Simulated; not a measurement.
# SbCo2Na3Rh6, a composed functional: a self-consistent calculation at fixed positions

Program: an electronic-structure code (development build), plane waves with its own PAW datasets. The cell is a known structure type with other elements put in, at an estimated volume. It was generated, and needn't be a real material.

## Input

Lengths are in Å, energies in eV and positions fractional. Keys for the starting density, mixing and convergence are left out.

```yaml
crystal:
  lattice:
    - [2.933628, 5.06802, 0.0]
    - [2.933628, -5.06802, 0.0]
    - [1.985623, 0.0, -5.771454]
  atoms:
    - { symbol: Sb, position: [0.0, 0.0, 0.0] }
    - { symbol: Co, position: [0.6664, 0.3336, 0.0] }
    - { symbol: Co, position: [0.3336, 0.6664, 0.0] }
    - { symbol: Na, position: [0.5, 0.5, 0.5] }
    - { symbol: Na, position: [0.8328, 0.1672, 0.5] }
    - { symbol: Na, position: [0.1672, 0.8328, 0.5] }
    - { symbol: Rh, position: [0.6316, 0.943, 0.2094] }
    - { symbol: Rh, position: [0.057, 0.3684, 0.7906] }
    - { symbol: Rh, position: [0.3684, 0.057, 0.7906] }
    - { symbol: Rh, position: [0.943, 0.6316, 0.2094] }
    - { symbol: Rh, position: [0.7579, 0.7579, 0.8039] }
    - { symbol: Rh, position: [0.2421, 0.2421, 0.1961] }
kpoints:
  mp_grid: { grid: [4, 4, 3], shift: [0.5, 0.5, 0.5] }
magnetization:
  spin_polarized: false
scf:
  occupations: { method: fermi_dirac, width: 0.0985 }
  lower_state_search: "off"
hamiltonian:
  pseudopotentials: { kind: paw }
  xc: { exchange: r2scan, correlation: pbesol }
basis:
  ecutwfc: 500
```

## Result

- Free energy: -59773.3760 eV per cell, -4981.1147 eV per atom (its zero depends on the PAW datasets)
- Energy extrapolated to zero smearing: -59773.1068 eV per cell
- Valence electrons: 178
- k-points at the start of the run: 16
- Spin: not polarised

Electrons near each atom are the smooth valence density's integral over a sphere (radii in Å: Sb 1.40, Co 1.39, Na 1.40, Rh 1.40). The spheres may overlap, only waves up to 11 Å⁻¹ are summed, and the values aren't ionic charges.

| Atom | Electrons |
|---|---|
| Sb 1 | 15.72 |
| Co 2 | 17.23 |
| Co 3 | 17.23 |
| Na 4 | 8.76 |
| Na 5 | 8.84 |
| Na 6 | 8.84 |
| Rh 7 | 16.78 |
| Rh 8 | 16.78 |
| Rh 9 | 16.78 |
| Rh 10 | 16.78 |
| Rh 11 | 16.81 |
| Rh 12 | 16.81 |

Long-wave Fourier components of the smooth valence density, as its integral over the cell times exp(-iG·r), in electrons:

| h k l | d, Å | Re | Im |
|---|---|---|---|
| 0 0 1 | 5.771 | 44.5 | 0.00 |
| 1 -1 0 | 5.068 | 4.12 | 0.00 |
| 0 1 0 | 4.867 | 5.63 | 0.00 |
| 1 0 0 | 4.867 | 5.63 | 0.00 |
| 0 1 1 | 4.389 | 2.03 | 0.00 |
| 1 0 1 | 4.389 | 2.03 | 0.00 |
| 1 -1 1 | 3.808 | 0.36 | 0.00 |
| 1 -1 -1 | 3.808 | 0.36 | 0.00 |
| 0 1 -1 | 3.287 | -4.27 | 0.00 |
| 1 0 -1 | 3.287 | -4.27 | 0.00 |
| 1 1 1 | 2.895 | 13.8 | 0.00 |
| 0 0 2 | 2.886 | 0.39 | 0.00 |
| 2 -1 0 | 2.886 | 5.34 | 0.00 |
| 1 -2 0 | 2.886 | 5.34 | 0.00 |

This state isn't known to be the ground state.
